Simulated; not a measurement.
# Na2Fe2O4, PBE: a self-consistent calculation at fixed positions

Program: an electronic-structure code (development build), plane waves with its own PAW datasets. The cell is a slab in vacuum. It was generated, and needn't be a real material.

## Input

Lengths are in Å, energies in eV and positions fractional. Keys for the starting density, mixing and convergence are left out.

```yaml
crystal:
  lattice:
    - [3.097311, 0.0, 0.0]
    - [1.529993, 5.506169, 0.0]
    - [0.0, 0.0, 15.47711]
  atoms:
    - { symbol: Na, position: [0.680182, 0.964149, 0.105255] }
    - { symbol: Na, position: [0.235968, 0.847498, 0.277729] }
    - { symbol: Fe, position: [0.455004, 0.504541, 0.010039] }
    - { symbol: Fe, position: [0.982109, 0.444563, 0.194705] }
    - { symbol: O, position: [0.332526, 0.596115, 0.146884] }
    - { symbol: O, position: [0.954449, 0.527338, 0.317831] }
    - { symbol: O, position: [0.060722, 0.265714, 0.079662] }
    - { symbol: O, position: [0.551581, 0.21246, 0.24494] }
kpoints:
  mp_grid: { grid: [6, 3, 1], shift: [0.0, 0.5, 0.0] }
magnetization:
  spin_polarized: false
scf:
  occupations: { method: fermi_dirac }
  lower_state_search: "off"
hamiltonian:
  pseudopotentials: { kind: paw }
  xc: pbe
basis:
  ecutwfc: 420
```

## Result

- Free energy: -14195.7935 eV per cell, -1774.4742 eV per atom (its zero depends on the PAW datasets)
- Energy extrapolated to zero smearing: -14195.5437 eV per cell
- Valence electrons: 74
- k-points at the start of the run: 10
- Spin: not polarised

Electrons near each atom are the smooth valence density's integral over a sphere (radii in Å: Na 1.40, Fe 1.40, O 0.95). The spheres may overlap, only waves up to 11 Å⁻¹ are summed, and the values aren't ionic charges.

| Atom | Electrons |
|---|---|
| Na 1 | 8.37 |
| Na 2 | 8.32 |
| Fe 3 | 15.00 |
| Fe 4 | 16.43 |
| O 5 | 5.65 |
| O 6 | 5.37 |
| O 7 | 5.50 |
| O 8 | 5.44 |

Long-wave Fourier components of the smooth valence density, as its integral over the cell times exp(-iG·r), in electrons:

| h k l | d, Å | Re | Im |
|---|---|---|---|
| 0 0 1 | 15.477 | 33.0 | -48.9 |
| 0 0 2 | 7.739 | -10.4 | -23.2 |
| 0 1 0 | 5.506 | -24.5 | -3.15 |
| 0 1 1 | 5.188 | -15.8 | 7.18 |
| 0 1 -1 | 5.188 | -12.2 | -16.0 |
| 0 0 3 | 5.159 | 2.58 | 3.44 |
| 0 1 2 | 4.486 | -8.83 | 3.93 |
| 0 1 -2 | 4.486 | 3.00 | -5.23 |
| 0 0 4 | 3.869 | 11.8 | -5.30 |
| 0 1 3 | 3.765 | -4.98 | 0.03 |
| 0 1 -3 | 3.765 | -3.30 | 9.18 |
| 0 1 4 | 3.166 | -7.00 | -12.6 |
| 0 1 -4 | 3.166 | -15.2 | 8.15 |
| 0 0 5 | 3.095 | 3.36 | -5.33 |

This state isn't known to be the ground state.
